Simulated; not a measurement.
# Mg4Pd4Yb4, a composed functional: a self-consistent calculation at fixed positions

Program: an electronic-structure code (development build), plane waves with its own PAW datasets. The cell is a known structure type with other elements put in, at an estimated volume. It was generated, and needn't be a real material.

## Input

Lengths are in Å, energies in eV and positions fractional. Keys for the starting density, mixing and convergence are left out.

```yaml
crystal:
  lattice:
    - [7.240574, 0.0, 0.0]
    - [0.0, 4.228703, 0.0]
    - [0.0, 0.0, 8.320345]
  atoms:
    - { symbol: Mg, position: [0.1368, 0.25, 0.0623] }
    - { symbol: Mg, position: [0.3632, 0.75, 0.5623] }
    - { symbol: Mg, position: [0.6368, 0.25, 0.4377] }
    - { symbol: Mg, position: [0.8632, 0.75, 0.9377] }
    - { symbol: Pd, position: [0.2748, 0.25, 0.37819] }
    - { symbol: Pd, position: [0.2252, 0.75, 0.87819] }
    - { symbol: Pd, position: [0.7748, 0.25, 0.12181] }
    - { symbol: Pd, position: [0.7252, 0.75, 0.62181] }
    - { symbol: Yb, position: [0.0298, 0.25, 0.67711] }
    - { symbol: Yb, position: [0.4702, 0.75, 0.17711] }
    - { symbol: Yb, position: [0.5298, 0.25, 0.82289] }
    - { symbol: Yb, position: [0.9702, 0.75, 0.32289] }
kpoints:
  mp_grid: { grid: [3, 4, 2], shift: [0.0, 0.0, 0.0] }
magnetization:
  spin_polarized: false
scf:
  occupations: { method: fermi_dirac }
  lower_state_search: standard
hamiltonian:
  pseudopotentials: { kind: paw }
  xc: { exchange: r2scan, correlation: pbe }
basis:
  ecutwfc: 500
```

## Result

- Free energy: -90867.7889 eV per cell, -7572.3157 eV per atom (its zero depends on the PAW datasets)
- Energy extrapolated to zero smearing: -90867.5347 eV per cell
- Valence electrons: 208
- k-points at the start of the run: 12
- Spin: not polarised

Electrons near each atom are the smooth valence density's integral over a sphere (radii in Å: Mg 1.40, Pd 1.40, Yb 1.40). The spheres may overlap, only waves up to 11 Å⁻¹ are summed, and the values aren't ionic charges.

| Atom | Electrons |
|---|---|
| Mg 1 | 9.12 |
| Mg 2 | 9.12 |
| Mg 3 | 9.12 |
| Mg 4 | 9.12 |
| Pd 5 | 17.39 |
| Pd 6 | 17.39 |
| Pd 7 | 17.39 |
| Pd 8 | 17.39 |
| Yb 9 | 22.00 |
| Yb 10 | 22.00 |
| Yb 11 | 22.00 |
| Yb 12 | 22.00 |

Long-wave Fourier components of the smooth valence density, as its integral over the cell times exp(-iG·r), in electrons:

| h k l | d, Å | Re | Im |
|---|---|---|---|
| 1 0 1 | 5.462 | -8.11 | 0.00 |
| 1 0 -1 | 5.462 | -8.11 | 0.00 |
| 0 0 2 | 4.160 | -21.6 | 0.00 |
| 0 1 1 | 3.770 | 16.4 | 0.00 |
| 0 1 -1 | 3.770 | -16.4 | 0.00 |
| 2 0 0 | 3.620 | 12.1 | 0.00 |
| 1 0 2 | 3.607 | 25.4 | 0.00 |
| 1 0 -2 | 3.607 | -25.4 | 0.00 |
| 1 1 1 | 3.344 | 21.0 | 0.00 |
| 1 1 -1 | 3.344 | 21.0 | 0.00 |
| 1 -1 1 | 3.344 | -21.0 | 0.00 |
| 1 -1 -1 | 3.344 | -21.0 | 0.00 |
| 2 0 1 | 3.320 | 22.3 | 0.00 |
| 2 0 -1 | 3.320 | -22.3 | 0.00 |

This state isn't known to be the ground state.
